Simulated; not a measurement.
# Pt2Sb2Mn2, PBE: a self-consistent calculation at fixed positions

Program: an electronic-structure code (development build), plane waves with its own PAW datasets. The cell is a slab in vacuum. It was generated, and needn't be a real material.

## Input

Lengths are in Å, energies in eV and positions fractional. Keys for the starting density, mixing and convergence are left out.

```yaml
crystal:
  lattice:
    - [6.280638, 0.0, 0.0]
    - [-0.001781, -4.306383, 0.0]
    - [0.0, 0.0, 19.56695541]
  atoms:
    - { symbol: Pt, position: [0.453345, 0.796384, 0.45828845] }
    - { symbol: Pt, position: [0.096319, 0.273756, 0.55542019] }
    - { symbol: Sb, position: [0.24125, 0.240059, 0.43440586] }
    - { symbol: Sb, position: [0.717256, 0.773473, 0.56559415] }
    - { symbol: Mn, position: [0.699008, 0.279564, 0.45780225] }
    - { symbol: Mn, position: [0.24138, 0.721752, 0.55639706] }
kpoints:
  mp_grid: { grid: [3, 4, 1], shift: [0.5, 0.0, 0.0] }
magnetization:
  spin_polarized: false
scf:
  occupations: { method: fermi_dirac }
  lower_state_search: "off"
hamiltonian:
  pseudopotentials: { kind: paw }
  xc: pbe
efield:
  axis: 3
  dipole_correction: true
  amplitude: 0.207
basis:
  ecutwfc: 420
```

## Result

- Free energy: -45806.0967 eV per cell, -7634.3495 eV per atom (its zero depends on the PAW datasets)
- Energy extrapolated to zero smearing: -45805.8715 eV per cell
- Valence electrons: 96
- k-points at the start of the run: 7
- Spin: not polarised

Electrons near each atom are the smooth valence density's integral over a sphere (radii in Å: Pt 1.40, Sb 1.40, Mn 1.40). The spheres may overlap, only waves up to 11 Å⁻¹ are summed, and the values aren't ionic charges.

| Atom | Electrons |
|---|---|
| Pt 1 | 17.25 |
| Pt 2 | 17.13 |
| Sb 3 | 13.30 |
| Sb 4 | 12.94 |
| Mn 5 | 14.06 |
| Mn 6 | 14.87 |

Long-wave Fourier components of the smooth valence density, as its integral over the cell times exp(-iG·r), in electrons:

| h k l | d, Å | Re | Im |
|---|---|---|---|
| 0 0 1 | 19.567 | -89.1 | 2.68 |
| 0 0 2 | 9.784 | 70.4 | -4.45 |
| 0 0 3 | 6.522 | -44.3 | 4.68 |
| 1 0 0 | 6.281 | -7.68 | -14.6 |
| 1 0 1 | 5.980 | 7.33 | 21.6 |
| 1 0 -1 | 5.980 | 7.83 | 5.00 |
| 1 0 2 | 5.285 | -7.56 | -25.2 |
| 1 0 -2 | 5.285 | -7.01 | 5.63 |
| 0 0 4 | 4.892 | 16.5 | -3.24 |
| 1 0 3 | 4.524 | 8.70 | 25.1 |
| 1 0 -3 | 4.524 | 4.80 | -15.5 |
| 0 1 0 | 4.306 | -0.14 | -0.51 |
| 0 1 1 | 4.206 | -7.81 | -1.04 |
| 0 1 -1 | 4.206 | 8.13 | 1.96 |

This state isn't known to be the ground state.
